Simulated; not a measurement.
# FeCrF6, r2SCAN: a self-consistent calculation at fixed positions

Program: an electronic-structure code (development build), plane waves with its own PAW datasets. The cell is a known structure type with other elements put in, then strained and with its atoms displaced. It was generated, and needn't be a real material.

## Input

Lengths are in Å, energies in eV and positions fractional. Keys for the starting density, mixing and convergence are left out.

```yaml
crystal:
  lattice:
    - [2.501799, 4.287047, -0.03536]
    - [-2.482486, 4.275897, 0.023812]
    - [-0.060449, -2.860401, 4.572572]
  atoms:
    - { symbol: Fe, position: [0.575348, 0.488409, 0.503991] }
    - { symbol: Cr, position: [0.978299, 0.007424, 0.974758] }
    - { symbol: F, position: [0.253369, 0.650494, 0.788698] }
    - { symbol: F, position: [0.927537, 0.266628, 0.79379] }
    - { symbol: F, position: [0.604917, 0.976776, 0.781083] }
    - { symbol: F, position: [0.796184, 0.382066, 0.225713] }
    - { symbol: F, position: [0.060084, 0.786548, 0.239842] }
    - { symbol: F, position: [0.368293, 0.044103, 0.189739] }
kpoints:
  mp_grid: { grid: [5, 5, 4], shift: [0.5, 0.5, 0.5] }
magnetization:
  spin_polarized: false
scf:
  occupations: { method: fermi_dirac }
  lower_state_search: "off"
hamiltonian:
  pseudopotentials: { kind: paw }
  xc: r2scan
basis:
  ecutwfc: 500
```

## Result

- Free energy: -12725.2514 eV per cell, -1590.6564 eV per atom (its zero depends on the PAW datasets)
- Energy extrapolated to zero smearing: -12725.0856 eV per cell
- Valence electrons: 72
- k-points at the start of the run: 50
- Spin: not polarised

Electrons near each atom are the smooth valence density's integral over a sphere (radii in Å: Fe 1.40, Cr 1.40, F 0.96). The spheres may overlap, only waves up to 11 Å⁻¹ are summed, and the values aren't ionic charges.

| Atom | Electrons |
|---|---|
| Fe 1 | 15.06 |
| Cr 2 | 15.65 |
| F 3 | 6.72 |
| F 4 | 6.78 |
| F 5 | 6.77 |
| F 6 | 6.75 |
| F 7 | 6.68 |
| F 8 | 6.74 |

Long-wave Fourier components of the smooth valence density, as its integral over the cell times exp(-iG·r), in electrons:

| h k l | d, Å | Re | Im |
|---|---|---|---|
| 0 0 1 | 4.568 | 5.89 | 1.97 |
| 0 1 0 | 4.124 | 2.45 | -1.47 |
| 1 0 0 | 4.091 | 3.09 | 6.64 |
| 1 1 -1 | 4.090 | 2.33 | 1.68 |
| 1 0 -1 | 3.688 | 21.8 | -3.43 |
| 1 1 0 | 3.627 | 24.0 | -6.76 |
| 0 1 -1 | 3.610 | 23.2 | -1.35 |
| 0 1 1 | 2.704 | 20.9 | 0.03 |
| 1 1 -2 | 2.678 | 17.7 | -7.33 |
| 1 0 1 | 2.655 | 16.1 | -5.97 |
| 1 -1 0 | 2.492 | -0.39 | -4.92 |
| 2 1 -1 | 2.482 | -1.50 | -5.94 |
| 1 2 -1 | 2.472 | 9.69 | -2.17 |
| 1 0 -2 | 2.337 | -3.49 | 0.33 |

This state isn't known to be the ground state.
